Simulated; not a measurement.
# Cl2O8As2Rh4, r2SCAN: a self-consistent calculation at fixed positions

Program: an electronic-structure code (development build), plane waves with its own PAW datasets. The cell is a known structure type with other elements put in, at an estimated volume. It was generated, and needn't be a real material.

## Input

Lengths are in Å, energies in eV and positions fractional. Keys for the starting density, mixing and convergence are left out.

```yaml
crystal:
  lattice:
    - [7.004142, 0.0, 0.0]
    - [0.0, 6.711964, 0.0]
    - [-0.098139, 0.0, 5.020036]
  atoms:
    - { symbol: Cl, position: [0.2414, 0.25, 0.8378] }
    - { symbol: Cl, position: [0.7586, 0.75, 0.1622] }
    - { symbol: O, position: [0.4494, 0.75, 0.6683] }
    - { symbol: O, position: [0.5506, 0.25, 0.3317] }
    - { symbol: As, position: [0.2373, 0.75, 0.5088] }
    - { symbol: As, position: [0.7627, 0.25, 0.4912] }
    - { symbol: O, position: [0.0641, 0.75, 0.7567] }
    - { symbol: O, position: [0.9359, 0.25, 0.2433] }
    - { symbol: O, position: [0.1987, 0.5448, 0.3086] }
    - { symbol: O, position: [0.8013, 0.0448, 0.6914] }
    - { symbol: O, position: [0.8013, 0.4552, 0.6914] }
    - { symbol: O, position: [0.1987, 0.9552, 0.3086] }
    - { symbol: Rh, position: [0.0, 0.0, 0.0] }
    - { symbol: Rh, position: [0.0, 0.5, 0.0] }
    - { symbol: Rh, position: [0.2736, 0.25, 0.3535] }
    - { symbol: Rh, position: [0.7264, 0.75, 0.6465] }
kpoints:
  mp_grid: { grid: [3, 3, 4], shift: [0.5, 0.5, 0.0] }
magnetization:
  spin_polarized: false
scf:
  occupations: { method: gaussian, width: 0.0506 }
  lower_state_search: "off"
hamiltonian:
  pseudopotentials: { kind: paw }
  xc: r2scan
basis:
  ecutwfc: 500
```

## Result

- Free energy: -42096.1253 eV per cell, -2631.0078 eV per atom (its zero depends on the PAW datasets)
- Energy extrapolated to zero smearing: -42096.1157 eV per cell
- Valence electrons: 160
- k-points at the start of the run: 14
- Spin: not polarised

Electrons near each atom are the smooth valence density's integral over a sphere (radii in Å: Cl 1.28, O 0.95, As 1.40, Rh 1.40). The spheres may overlap, only waves up to 11 Å⁻¹ are summed, and the values aren't ionic charges.

| Atom | Electrons |
|---|---|
| Cl 1 | 6.27 |
| Cl 2 | 6.27 |
| O 3 | 5.81 |
| O 4 | 5.81 |
| As 5 | 16.38 |
| As 6 | 16.38 |
| O 7 | 5.77 |
| O 8 | 5.77 |
| O 9 | 5.81 |
| O 10 | 5.81 |
| O 11 | 5.81 |
| O 12 | 5.81 |
| Rh 13 | 16.23 |
| Rh 14 | 16.23 |
| Rh 15 | 16.32 |
| Rh 16 | 16.32 |

Long-wave Fourier components of the smooth valence density, as its integral over the cell times exp(-iG·r), in electrons:

| h k l | d, Å | Re | Im |
|---|---|---|---|
| 1 0 0 | 7.003 | 35.7 | 0.00 |
| 0 0 1 | 5.020 | -20.6 | 0.00 |
| 1 1 0 | 4.846 | -0.41 | 0.00 |
| 1 -1 0 | 4.846 | 0.41 | 0.00 |
| 1 0 -1 | 4.118 | 51.8 | 0.00 |
| 1 0 1 | 4.043 | 7.08 | 0.00 |
| 0 1 1 | 4.020 | -27.4 | 0.00 |
| 0 1 -1 | 4.020 | 27.4 | 0.00 |
| 1 1 -1 | 3.510 | -18.4 | 0.00 |
| 1 -1 -1 | 3.510 | 18.4 | 0.00 |
| 2 0 0 | 3.501 | -29.2 | 0.00 |
| 1 1 1 | 3.463 | -10.4 | 0.00 |
| 1 -1 1 | 3.463 | 10.4 | 0.00 |
| 0 2 0 | 3.356 | -31.7 | 0.00 |

This state isn't known to be the ground state.
